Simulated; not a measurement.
# Rb2Cu6S4, a composed functional: a self-consistent calculation at fixed positions

Program: an electronic-structure code (development build), plane waves with its own PAW datasets. The cell matches entry 8100809 of the Crystallography Open Database, at 0.978 times its volume per atom.

## Input

Lengths are in Å, energies in eV and positions fractional. Keys for the starting density, mixing and convergence are left out.

```yaml
crystal:
  lattice:
    - [7.35104448, 1.95574605, 0.0]
    - [7.35104448, -1.95574605, 0.0]
    - [3.14061751, 0.0, -7.68435998]
  atoms:
    - { symbol: Rb, position: [0.1354, 0.1354, 0.9574] }
    - { symbol: Rb, position: [0.8646, 0.8646, 0.0426] }
    - { symbol: Cu, position: [0.5942, 0.5942, 0.3623] }
    - { symbol: Cu, position: [0.4058, 0.4058, 0.6377] }
    - { symbol: Cu, position: [0.689, 0.689, 0.5705] }
    - { symbol: Cu, position: [0.311, 0.311, 0.4295] }
    - { symbol: Cu, position: [0.0609, 0.0609, 0.5968] }
    - { symbol: Cu, position: [0.9391, 0.9391, 0.4032] }
    - { symbol: S, position: [0.477, 0.477, 0.2485] }
    - { symbol: S, position: [0.523, 0.523, 0.7515] }
    - { symbol: S, position: [0.1921, 0.1921, 0.3247] }
    - { symbol: S, position: [0.8079, 0.8079, 0.6753] }
kpoints:
  mp_grid: { grid: [5, 5, 3], shift: [0.5, 0.5, 0.0] }
magnetization:
  spin_polarized: false
scf:
  occupations: { method: fermi_dirac }
  lower_state_search: "off"
hamiltonian:
  pseudopotentials: { kind: paw }
  xc: { exchange: slater, correlation: pbe }
basis:
  ecutwfc: 420
```

## Result

- Free energy: -48818.2552 eV per cell, -4068.1879 eV per atom (its zero depends on the PAW datasets)
- Energy extrapolated to zero smearing: -48818.2491 eV per cell
- Valence electrons: 156
- k-points at the start of the run: 24
- Spin: not polarised

Electrons near each atom are the smooth valence density's integral over a sphere (radii in Å: Rb 1.40, Cu 1.40, S 1.32). The spheres may overlap, only waves up to 11 Å⁻¹ are summed, and the values aren't ionic charges.

| Atom | Electrons |
|---|---|
| Rb 1 | 7.48 |
| Rb 2 | 7.48 |
| Cu 3 | 18.71 |
| Cu 4 | 18.71 |
| Cu 5 | 18.73 |
| Cu 6 | 18.73 |
| Cu 7 | 18.80 |
| Cu 8 | 18.80 |
| S 9 | 5.41 |
| S 10 | 5.41 |
| S 11 | 5.35 |
| S 12 | 5.35 |

Long-wave Fourier components of the smooth valence density, as its integral over the cell times exp(-iG·r), in electrons:

| h k l | d, Å | Re | Im |
|---|---|---|---|
| 0 0 1 | 7.684 | -75.7 | 0.00 |
| 1 1 0 | 6.805 | 13.8 | 0.00 |
| 1 1 1 | 6.447 | -4.57 | 0.00 |
| 1 1 -1 | 4.344 | -5.00 | 0.00 |
| 1 1 2 | 4.069 | -12.8 | 0.00 |
| 0 0 2 | 3.842 | 23.7 | 0.00 |
| 0 1 0 | 3.759 | -6.27 | 0.00 |
| 1 0 0 | 3.759 | -6.27 | 0.00 |
| 2 2 1 | 3.667 | -0.67 | 0.00 |
| 0 1 1 | 3.525 | 11.8 | 0.00 |
| 1 0 1 | 3.525 | 11.8 | 0.00 |
| 2 2 0 | 3.402 | -22.7 | 0.00 |
| 0 1 -1 | 3.246 | 4.86 | 0.00 |
| 1 0 -1 | 3.246 | 4.86 | 0.00 |

This state isn't known to be the ground state.
